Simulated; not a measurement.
# Sn2Li7GeS4Sr, revPBE: a self-consistent calculation at fixed positions

Program: an electronic-structure code (development build), plane waves with its own PAW datasets. The cell is a stack of two films. It was generated, and needn't be a real material.

## Input

Lengths are in Å, energies in eV and positions fractional. Keys for the starting density, mixing and convergence are left out.

```yaml
crystal:
  lattice:
    - [5.315836, -0.13236, -0.002893]
    - [-2.246696, -6.191567, -0.052788]
    - [-0.005072, 0.083443, 9.656235]
  atoms:
    - { symbol: Sn, position: [0.584913, 0.361385, 0.380044] }
    - { symbol: Sn, position: [0.350744, 0.93469, 0.316891] }
    - { symbol: Li, position: [0.749368, 0.693437, 0.135088] }
    - { symbol: Li, position: [0.313684, 0.877043, 0.02995] }
    - { symbol: Li, position: [0.225603, 0.547233, 0.267972] }
    - { symbol: Li, position: [0.464631, 0.274569, 0.10466] }
    - { symbol: Li, position: [0.945321, 0.119904, 0.230216] }
    - { symbol: Ge, position: [0.434799, 0.069353, 0.605212] }
    - { symbol: S, position: [0.04614, 0.858313, 0.918762] }
    - { symbol: S, position: [0.993837, 0.041837, 0.56797] }
    - { symbol: S, position: [0.34735, 0.721336, 0.612953] }
    - { symbol: S, position: [0.572823, 0.280366, 0.783605] }
    - { symbol: Sr, position: [0.112895, 0.350829, 0.828245] }
    - { symbol: Li, position: [0.702198, 0.751707, 0.731884] }
    - { symbol: Li, position: [0.039661, 0.43936, 0.451992] }
kpoints:
  mp_grid: { grid: [4, 3, 2], shift: [0.5, 0.5, 0.0] }
magnetization:
  spin_polarized: false
scf:
  occupations: { method: fermi_dirac }
  lower_state_search: "off"
hamiltonian:
  pseudopotentials: { kind: paw }
  xc: revpbe
basis:
  ecutwfc: 420
```

## Result

- Free energy: -24968.3309 eV per cell, -1664.5554 eV per atom (its zero depends on the PAW datasets)
- Energy extrapolated to zero smearing: -24968.2394 eV per cell
- Valence electrons: 97
- k-points at the start of the run: 12
- Spin: not polarised

Electrons near each atom are the smooth valence density's integral over a sphere (radii in Å: Sn 1.40, Li 1.40, Ge 1.40, S 1.32, Sr 1.40). The spheres may overlap, only waves up to 11 Å⁻¹ are summed, and the values aren't ionic charges.

| Atom | Electrons |
|---|---|
| Sn 1 | 12.31 |
| Sn 2 | 12.28 |
| Li 3 | 2.48 |
| Li 4 | 3.65 |
| Li 5 | 2.83 |
| Li 6 | 2.58 |
| Li 7 | 2.50 |
| Ge 8 | 13.26 |
| S 9 | 5.41 |
| S 10 | 5.31 |
| S 11 | 5.44 |
| S 12 | 5.49 |
| Sr 13 | 8.07 |
| Li 14 | 2.88 |
| Li 15 | 2.81 |

Long-wave Fourier components of the smooth valence density, as its integral over the cell times exp(-iG·r), in electrons:

| h k l | d, Å | Re | Im |
|---|---|---|---|
| 0 0 1 | 9.655 | -20.7 | 1.42 |
| 0 1 0 | 6.245 | 13.9 | -11.1 |
| 0 1 -1 | 5.285 | -10.8 | 5.16 |
| 0 1 1 | 5.203 | -3.40 | 9.36 |
| 1 0 0 | 5.042 | -18.5 | -15.9 |
| 0 0 2 | 4.828 | -8.30 | 7.00 |
| 1 -1 0 | 4.724 | -11.9 | -19.8 |
| 1 0 -1 | 4.482 | 15.8 | -3.89 |
| 1 0 1 | 4.457 | 17.0 | 8.79 |
| 1 -1 1 | 4.255 | 2.67 | 10.8 |
| 1 -1 -1 | 4.232 | 17.1 | 4.15 |
| 0 1 -2 | 3.852 | -4.51 | 15.8 |
| 0 1 2 | 3.788 | 9.37 | -11.6 |
| 1 0 -2 | 3.499 | 4.31 | -3.67 |

This state isn't known to be the ground state.
